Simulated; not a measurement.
# H12B4, r2SCAN: a self-consistent calculation at fixed positions

Program: an electronic-structure code (development build), plane waves with its own PAW datasets. The cell matches entry 1535674 of the Crystallography Open Database, at 1.038 times its volume per atom.

## Input

Lengths are in Å, energies in eV and positions fractional. Keys for the starting density, mixing and convergence are left out.

```yaml
crystal:
  lattice:
    - [4.45909083, 0.0, 0.0]
    - [0.0, 6.58157069, 0.0]
    - [-1.5501271, 0.0, 5.61314116]
  atoms:
    - { symbol: H, position: [0.212, 0.507, 0.806] }
    - { symbol: H, position: [0.288, 0.007, 0.694] }
    - { symbol: H, position: [0.788, 0.493, 0.194] }
    - { symbol: H, position: [0.712, 0.993, 0.306] }
    - { symbol: H, position: [0.12, 0.374, 0.479] }
    - { symbol: H, position: [0.38, 0.874, 0.021] }
    - { symbol: H, position: [0.88, 0.626, 0.521] }
    - { symbol: H, position: [0.62, 0.126, 0.979] }
    - { symbol: H, position: [0.797, 0.354, 0.669] }
    - { symbol: H, position: [0.703, 0.854, 0.831] }
    - { symbol: H, position: [0.203, 0.646, 0.331] }
    - { symbol: H, position: [0.297, 0.146, 0.169] }
    - { symbol: B, position: [0.00205, 0.45871, 0.64507] }
    - { symbol: B, position: [0.49795, 0.95871, 0.85493] }
    - { symbol: B, position: [0.99795, 0.54129, 0.35493] }
    - { symbol: B, position: [0.50205, 0.04129, 0.14507] }
kpoints:
  mp_grid: { grid: [4, 3, 3], shift: [0.5, 0.5, 0.0] }
magnetization:
  spin_polarized: false
scf:
  occupations: { method: fermi_dirac }
  lower_state_search: "off"
hamiltonian:
  pseudopotentials: { kind: paw }
  xc: r2scan
basis:
  ecutwfc: 500
```

## Result

- Free energy: -818.1934 eV per cell, -51.1371 eV per atom (its zero depends on the PAW datasets)
- Energy extrapolated to zero smearing: -818.1934 eV per cell
- Valence electrons: 24
- k-points at the start of the run: 12
- Spin: not polarised

Electrons near each atom are the smooth valence density's integral over a sphere (radii in Å: H 0.66, B 1.15). The spheres may overlap, only waves up to 11 Å⁻¹ are summed, and the values aren't ionic charges.

| Atom | Electrons |
|---|---|
| H 1 | 0.81 |
| H 2 | 0.81 |
| H 3 | 0.81 |
| H 4 | 0.81 |
| H 5 | 0.77 |
| H 6 | 0.77 |
| H 7 | 0.77 |
| H 8 | 0.77 |
| H 9 | 0.80 |
| H 10 | 0.80 |
| H 11 | 0.80 |
| H 12 | 0.80 |
| B 13 | 3.50 |
| B 14 | 3.50 |
| B 15 | 3.50 |
| B 16 | 3.50 |

Long-wave Fourier components of the smooth valence density, as its integral over the cell times exp(-iG·r), in electrons:

| h k l | d, Å | Re | Im |
|---|---|---|---|
| 0 1 1 | 4.271 | 6.76 | 0.00 |
| 0 1 -1 | 4.271 | 6.76 | 0.00 |
| 1 0 -1 | 3.959 | -7.03 | 0.00 |
| 1 1 0 | 3.599 | -9.49 | 0.00 |
| 1 -1 0 | 3.599 | -9.49 | 0.00 |
| 1 1 -1 | 3.393 | -1.70 | 0.00 |
| 1 -1 -1 | 3.393 | 1.70 | 0.00 |
| 0 2 0 | 3.291 | 7.84 | 0.00 |
| 1 0 1 | 3.044 | -5.20 | 0.00 |
| 0 2 1 | 2.839 | -3.86 | 0.00 |
| 0 2 -1 | 2.839 | 3.86 | 0.00 |
| 0 0 2 | 2.807 | -2.40 | 0.00 |
| 1 1 1 | 2.763 | 1.41 | 0.00 |
| 1 -1 1 | 2.763 | -1.41 | 0.00 |

This state isn't known to be the ground state.
